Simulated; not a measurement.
# SrAu2Si2, PBE: a self-consistent calculation at fixed positions

Program: an electronic-structure code (development build), plane waves with its own PAW datasets. The cell is a known structure type with other elements put in, then strained and with its atoms displaced. It was generated, and needn't be a real material.

## Input

Lengths are in Å, energies in eV and positions fractional. Keys for the starting density, mixing and convergence are left out.

```yaml
crystal:
  lattice:
    - [-0.046784, 4.438462, -0.108354]
    - [4.496081, -0.046784, 0.05319]
    - [2.163233, 2.320948, -5.338701]
  atoms:
    - { symbol: Sr, position: [0.027057, 0.002874, 0.993731] }
    - { symbol: Au, position: [0.768023, 0.232212, 0.494689] }
    - { symbol: Au, position: [0.232175, 0.779312, 0.517192] }
    - { symbol: Si, position: [0.3813, 0.383727, 0.239609] }
    - { symbol: Si, position: [0.606544, 0.61401, 0.776505] }
kpoints:
  mp_grid: { grid: [5, 4, 4], shift: [0.5, 0.0, 0.0] }
magnetization:
  spin_polarized: false
scf:
  occupations: { method: fermi_dirac }
  lower_state_search: "off"
hamiltonian:
  pseudopotentials: { kind: paw }
  xc: pbe
basis:
  ecutwfc: 420
```

## Result

- Free energy: -31116.8178 eV per cell, -6223.3636 eV per atom (its zero depends on the PAW datasets)
- Energy extrapolated to zero smearing: -31116.8020 eV per cell
- Valence electrons: 56
- k-points at the start of the run: 42
- Spin: not polarised

Electrons near each atom are the smooth valence density's integral over a sphere (radii in Å: Sr 1.40, Au 1.40, Si 1.40). The spheres may overlap, only waves up to 11 Å⁻¹ are summed, and the values aren't ionic charges.

| Atom | Electrons |
|---|---|
| Sr 1 | 8.05 |
| Au 2 | 17.90 |
| Au 3 | 17.90 |
| Si 4 | 3.32 |
| Si 5 | 3.31 |

Long-wave Fourier components of the smooth valence density, as its integral over the cell times exp(-iG·r), in electrons:

| h k l | d, Å | Re | Im |
|---|---|---|---|
| 0 0 1 | 5.305 | -24.0 | 1.46 |
| 0 1 0 | 4.173 | 7.53 | -0.29 |
| 1 0 1 | 4.162 | 2.03 | -0.75 |
| 0 1 1 | 4.105 | -3.02 | 0.73 |
| 1 0 0 | 4.024 | 6.31 | -1.17 |
| 1 -1 0 | 3.189 | -16.5 | -1.52 |
| 1 1 1 | 3.125 | -17.0 | 1.08 |
| 1 0 2 | 2.832 | 4.58 | -0.40 |
| 0 1 -1 | 2.811 | 3.46 | -0.20 |
| 1 -1 1 | 2.796 | 25.9 | -0.51 |
| 0 1 2 | 2.749 | 11.0 | -0.51 |
| 1 1 2 | 2.714 | 24.9 | -2.78 |
| 1 0 -1 | 2.703 | 0.78 | -0.91 |
| 1 -1 -1 | 2.674 | 23.8 | 0.71 |

This state isn't known to be the ground state.
